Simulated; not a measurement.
# Sr2FeO3, LC-ωPBE: a self-consistent calculation at fixed positions

Program: an electronic-structure code (development build), plane waves with its own PAW datasets. The cell is a known structure type with other elements put in, at an estimated volume. It was generated, and needn't be a real material.

## Input

Lengths are in Å, energies in eV and positions fractional. Keys for the starting density, mixing and convergence are left out.

```yaml
crystal:
  lattice:
    - [0.0, 0.0, 3.51950033]
    - [0.0, -3.95072763, 0.0]
    - [6.40680297, 1.97536331, -1.75975017]
  atoms:
    - { symbol: Sr, position: [0.3524, 0.8524, 0.7048] }
    - { symbol: Sr, position: [0.6476, 0.1476, 0.2952] }
    - { symbol: Fe, position: [0.0, 0.5, 0.0], spin: 4.0 }
    - { symbol: O, position: [0.154, 0.654, 0.308] }
    - { symbol: O, position: [0.846, 0.346, 0.692] }
    - { symbol: O, position: [0.0, 0.0, 0.0] }
kpoints:
  mp_grid: { grid: [3, 3, 2], shift: [0, 0, 0] }
magnetization:
  spin_polarized: true
scf:
  occupations: { method: fermi_dirac, width: 0.0321 }
hamiltonian:
  pseudopotentials: { kind: paw }
  xc: lc_wpbe
basis:
  ecutwfc: 420
```

## Result

The hybrid ran on the mesh above. Its free energy and density were then corrected to a 5×5×3 mesh, by adding the change that a PBE run showed between the two meshes.

- Free energy: -13281.7051 eV per cell, -2213.6175 eV per atom (its zero depends on the PAW datasets)
- Valence electrons: 54
- k-points at the start of the run: 10
- Spin: collinear
- Total spin moment of the cell: about 4.5 μB

Electrons near each atom are the smooth valence density's integral over a sphere (radii in Å: Sr 1.40, Fe 1.40, O 0.95). The spheres may overlap, only waves up to 11 Å⁻¹ are summed, and the values aren't ionic charges. The spin moments are the program's own, from other spheres that don't overlap.

| Atom | Electrons | Spin moment, μB |
|---|---|---|
| Sr 1 | 8.09 | 0.00 |
| Sr 2 | 8.09 | 0.00 |
| Fe 3 | 15.82 | 3.37 |
| O 4 | 5.70 | 0.08 |
| O 5 | 5.70 | 0.08 |
| O 6 | 5.79 | 0.14 |

Long-wave Fourier components of the smooth valence density, as its integral over the cell times exp(-iG·r), in electrons:

| h k l | d, Å | Re | Im |
|---|---|---|---|
| 0 0 1 | 6.407 | 11.7 | 0.00 |
| 0 1 0 | 3.775 | -6.18 | 0.00 |
| 0 1 -1 | 3.775 | -6.18 | 0.00 |
| 1 0 0 | 3.394 | 16.1 | 0.00 |
| 1 0 -1 | 3.394 | 16.1 | 0.00 |
| 0 0 2 | 3.203 | 0.75 | 0.00 |
| 0 1 1 | 2.900 | -6.16 | 0.00 |
| 0 1 -2 | 2.900 | -6.16 | 0.00 |
| 1 0 1 | 2.716 | 14.3 | 0.00 |
| 1 0 -2 | 2.716 | 14.3 | 0.00 |
| 1 1 -1 | 2.628 | -22.4 | 0.00 |
| 1 -1 0 | 2.628 | -22.4 | 0.00 |
| 1 -1 1 | 2.431 | -1.22 | 0.00 |
| 1 -1 -1 | 2.431 | -1.22 | 0.00 |

This state isn't known to be the ground state. A hybrid can settle in a wrong state on a partly filled d or f shell, so these values are doubtful.
